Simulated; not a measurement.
# Hf, r2SCAN: a self-consistent calculation at fixed positions

Program: an electronic-structure code (development build), plane waves with its own PAW datasets. The system is an isolated atom, molecule or cluster in a periodic box.

## Input

Lengths are in Å, energies in eV and positions fractional. Keys for the starting density, mixing and convergence are left out.

```yaml
crystal:
  lattice:
    - [7.417578, 0.0, 0.0]
    - [0.0, 7.417578, 0.0]
    - [0.0, 0.0, 7.417578]
  atoms:
    - { symbol: Hf, position: [0.5, 0.5, 0.5], spin: 2.0 }
kpoints:
  mp_grid: { grid: [1, 1, 1], shift: [0.0, 0.0, 0.0] }
magnetization:
  spin_polarized: true
scf:
  occupations: { method: gaussian, width: 0.1702 }
hamiltonian:
  pseudopotentials: { kind: paw }
  xc: r2scan
basis:
  ecutwfc: 500
```

## Result

- Free energy: -15727.0056 eV per cell, -15727.0056 eV per atom (its zero depends on the PAW datasets)
- Energy extrapolated to zero smearing: -15727.0056 eV per cell
- Valence electrons: 26
- k-points at the start of the run: 1
- Spin: collinear
- Total spin moment of the cell: about 2.0 μB

Electrons near each atom are the smooth valence density's integral over a sphere (radii in Å: Hf 1.40). The spheres may overlap, only waves up to 11 Å⁻¹ are summed, and the values aren't ionic charges. The spin moments are the program's own, from other spheres that don't overlap.

| Atom | Electrons | Spin moment, μB |
|---|---|---|
| Hf 1 | 23.66 | 2.01 |

Long-wave Fourier components of the smooth valence density, as its integral over the cell times exp(-iG·r), in electrons:

| h k l | d, Å | Re | Im |
|---|---|---|---|
| 0 0 1 | 7.418 | -23.8 | 0.00 |
| 0 1 0 | 7.418 | -23.8 | 0.00 |
| 1 0 0 | 7.418 | -23.8 | 0.00 |
| 0 1 1 | 5.245 | 22.1 | 0.00 |
| 0 1 -1 | 5.245 | 22.1 | 0.00 |
| 1 0 1 | 5.245 | 22.1 | 0.00 |
| 1 0 -1 | 5.245 | 22.1 | 0.00 |
| 1 1 0 | 5.245 | 22.1 | 0.00 |
| 1 -1 0 | 5.245 | 22.1 | 0.00 |
| 1 1 1 | 4.282 | -20.6 | 0.00 |
| 1 1 -1 | 4.282 | -20.6 | 0.00 |
| 1 -1 1 | 4.282 | -20.6 | 0.00 |
| 1 -1 -1 | 4.282 | -20.6 | 0.00 |
| 0 0 2 | 3.709 | 19.6 | 0.00 |

This state isn't known to be the ground state.
